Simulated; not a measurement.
# Bi2Mn4O8Li2, LDA: a self-consistent calculation at fixed positions

Program: an electronic-structure code (development build), plane waves with its own PAW datasets. The cell is a known structure type with other elements put in, at an estimated volume. It was generated, and needn't be a real material.

## Input

Lengths are in Å, energies in eV and positions fractional. Keys for the starting density, mixing and convergence are left out.

```yaml
crystal:
  lattice:
    - [6.94231121, 0.0, 0.0]
    - [0.0, 6.94231121, 0.0]
    - [0.0, 0.0, 4.37549753]
  atoms:
    - { symbol: Bi, position: [0.25, 0.25, 0.4956] }
    - { symbol: Bi, position: [0.75, 0.75, 0.5044] }
    - { symbol: Mn, position: [0.0, 0.0, 0.0] }
    - { symbol: Mn, position: [0.5, 0.0, 0.0] }
    - { symbol: Mn, position: [0.5, 0.5, 0.0] }
    - { symbol: Mn, position: [0.0, 0.5, 0.0] }
    - { symbol: O, position: [0.25, 0.9778, 0.235] }
    - { symbol: O, position: [0.5222, 0.25, 0.235] }
    - { symbol: O, position: [0.25, 0.5222, 0.235] }
    - { symbol: O, position: [0.9778, 0.25, 0.235] }
    - { symbol: O, position: [0.75, 0.0222, 0.765] }
    - { symbol: O, position: [0.0222, 0.75, 0.765] }
    - { symbol: O, position: [0.75, 0.4778, 0.765] }
    - { symbol: O, position: [0.4778, 0.75, 0.765] }
    - { symbol: Li, position: [0.75, 0.25, 0.5] }
    - { symbol: Li, position: [0.25, 0.75, 0.5] }
kpoints:
  mp_grid: { grid: [3, 3, 4], shift: [0.5, 0.5, 0.5] }
magnetization:
  spin_polarized: false
scf:
  occupations: { method: gaussian, width: 0.0181 }
  lower_state_search: "off"
hamiltonian:
  pseudopotentials: { kind: paw }
  xc: lda
basis:
  ecutwfc: 420
```

## Result

- Free energy: -44376.7302 eV per cell, -2773.5456 eV per atom (its zero depends on the PAW datasets)
- Energy extrapolated to zero smearing: -44376.7231 eV per cell
- Valence electrons: 144
- k-points at the start of the run: 6
- Spin: not polarised

Electrons near each atom are the smooth valence density's integral over a sphere (radii in Å: Bi 1.40, Mn 1.40, O 0.95, Li 1.40). The spheres may overlap, only waves up to 11 Å⁻¹ are summed, and the values aren't ionic charges.

| Atom | Electrons |
|---|---|
| Bi 1 | 12.87 |
| Bi 2 | 12.87 |
| Mn 3 | 14.63 |
| Mn 4 | 14.63 |
| Mn 5 | 14.63 |
| Mn 6 | 14.63 |
| O 7 | 5.62 |
| O 8 | 5.62 |
| O 9 | 5.62 |
| O 10 | 5.62 |
| O 11 | 5.62 |
| O 12 | 5.62 |
| O 13 | 5.62 |
| O 14 | 5.62 |
| Li 15 | 3.65 |
| Li 16 | 3.65 |

Long-wave Fourier components of the smooth valence density, as its integral over the cell times exp(-iG·r), in electrons:

| h k l | d, Å | Re | Im |
|---|---|---|---|
| 1 1 0 | 4.909 | -11.7 | 0.00 |
| 1 -1 0 | 4.909 | 11.7 | 0.00 |
| 0 0 1 | 4.375 | 27.4 | 0.00 |
| 0 1 1 | 3.702 | -17.3 | 0.00 |
| 0 1 -1 | 3.702 | 17.3 | 0.00 |
| 1 0 1 | 3.702 | -17.3 | 0.00 |
| 1 0 -1 | 3.702 | 17.3 | 0.00 |
| 0 2 0 | 3.471 | 21.8 | 0.00 |
| 2 0 0 | 3.471 | 21.8 | 0.00 |
| 1 1 1 | 3.266 | 13.5 | 0.00 |
| 1 1 -1 | 3.266 | 13.5 | 0.00 |
| 1 -1 1 | 3.266 | -13.5 | 0.00 |
| 1 -1 -1 | 3.266 | -13.5 | 0.00 |
| 0 2 1 | 2.719 | 56.4 | 0.00 |

This state isn't known to be the ground state.
